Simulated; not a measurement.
# Ba2WO6Fe, PBE +U: a self-consistent calculation at fixed positions

Program: an electronic-structure code (development build), plane waves with its own PAW datasets. The cell is a slab in vacuum. It was generated, and needn't be a real material.

## Input

Lengths are in Å, energies in eV and positions fractional. Keys for the starting density, mixing and convergence are left out.

```yaml
crystal:
  lattice:
    - [5.786573, 0.0, 0.0]
    - [-2.722637, 4.89597, 0.0]
    - [0.0, 0.0, 20.588067]
  atoms:
    - { symbol: Ba, position: [0.55986, 0.401587, 0.52855325] }
    - { symbol: Ba, position: [0.198811, 0.788815, 0.42212184] }
    - { symbol: W, position: [0.872097, 0.080384, 0.47471529], spin: 1.0 }
    - { symbol: O, position: [0.009334, 0.94531, 0.5363875] }
    - { symbol: O, position: [0.197431, 0.306679, 0.41286052] }
    - { symbol: O, position: [0.688378, 0.266002, 0.41489481] }
    - { symbol: O, position: [0.501426, 0.886673, 0.52154229] }
    - { symbol: O, position: [0.058388, 0.414485, 0.53181564] }
    - { symbol: O, position: [0.750384, 0.814482, 0.4185791] }
    - { symbol: Fe, position: [0.207946, 0.783147, 0.58713948], spin: -4.0 }
kpoints:
  mp_grid: { grid: [4, 4, 1], shift: [0.5, 0.5, 0.0] }
magnetization:
  spin_polarized: true
scf:
  occupations: { method: fermi_dirac }
hamiltonian:
  pseudopotentials: { kind: paw }
  xc: pbe
  hubbard:
    projectors: all-electron-ortho-atomic
    sites: [{ species: Fe, l: d, u_eff: 1.31 }]
efield:
  axis: 3
  dipole_correction: true
  amplitude: -0.198
basis:
  ecutwfc: 420
```

## Result

- Free energy: -30170.4836 eV per cell, -3017.0484 eV per atom (its zero depends on the PAW datasets)
- Energy extrapolated to zero smearing: -30170.4321 eV per cell
- Valence electrons: 86
- k-points at the start of the run: 8
- Spin: collinear
- Total spin moment of the cell: about -4.2 μB

Electrons near each atom are the smooth valence density's integral over a sphere (radii in Å: Ba 1.40, W 1.40, O 0.95, Fe 1.40). The spheres may overlap, only waves up to 11 Å⁻¹ are summed, and the values aren't ionic charges. The spin moments are the program's own, from other spheres that don't overlap.

| Atom | Electrons | Spin moment, μB |
|---|---|---|
| Ba 1 | 7.40 | 0.00 |
| Ba 2 | 7.40 | 0.00 |
| W 3 | 13.36 | 0.00 |
| O 4 | 5.76 | -0.05 |
| O 5 | 5.51 | -0.09 |
| O 6 | 5.50 | -0.09 |
| O 7 | 5.67 | -0.09 |
| O 8 | 5.65 | -0.09 |
| O 9 | 5.76 | -0.01 |
| Fe 10 | 15.19 | -3.12 |

Eigenvalues of the Hubbard occupation matrices (spin up; spin down):

- Fe 10 3d: 0.07 0.09 0.14 0.19 0.96; 0.98 0.98 0.99 1.00 1.00

Long-wave Fourier components of the smooth valence density, as its integral over the cell times exp(-iG·r), in electrons:

| h k l | d, Å | Re | Im |
|---|---|---|---|
| 0 0 1 | 20.588 | -78.3 | -2.57 |
| 0 0 2 | 10.294 | 57.9 | 3.77 |
| 0 0 3 | 6.863 | -31.3 | -2.78 |
| 0 0 4 | 5.147 | 6.33 | -0.31 |
| 1 0 0 | 5.057 | 11.8 | -6.28 |
| 1 0 1 | 4.911 | -2.90 | 4.82 |
| 1 0 -1 | 4.911 | -18.8 | 3.92 |
| 1 -1 0 | 4.905 | -9.46 | 4.10 |
| 0 1 0 | 4.896 | 12.5 | 7.63 |
| 1 -1 1 | 4.772 | 12.5 | -10.9 |
| 1 -1 -1 | 4.772 | 2.95 | 1.19 |
| 0 1 1 | 4.763 | -19.5 | -6.42 |
| 0 1 -1 | 4.763 | -4.10 | -5.51 |
| 1 0 2 | 4.539 | -5.51 | -0.11 |

This state isn't known to be the ground state.
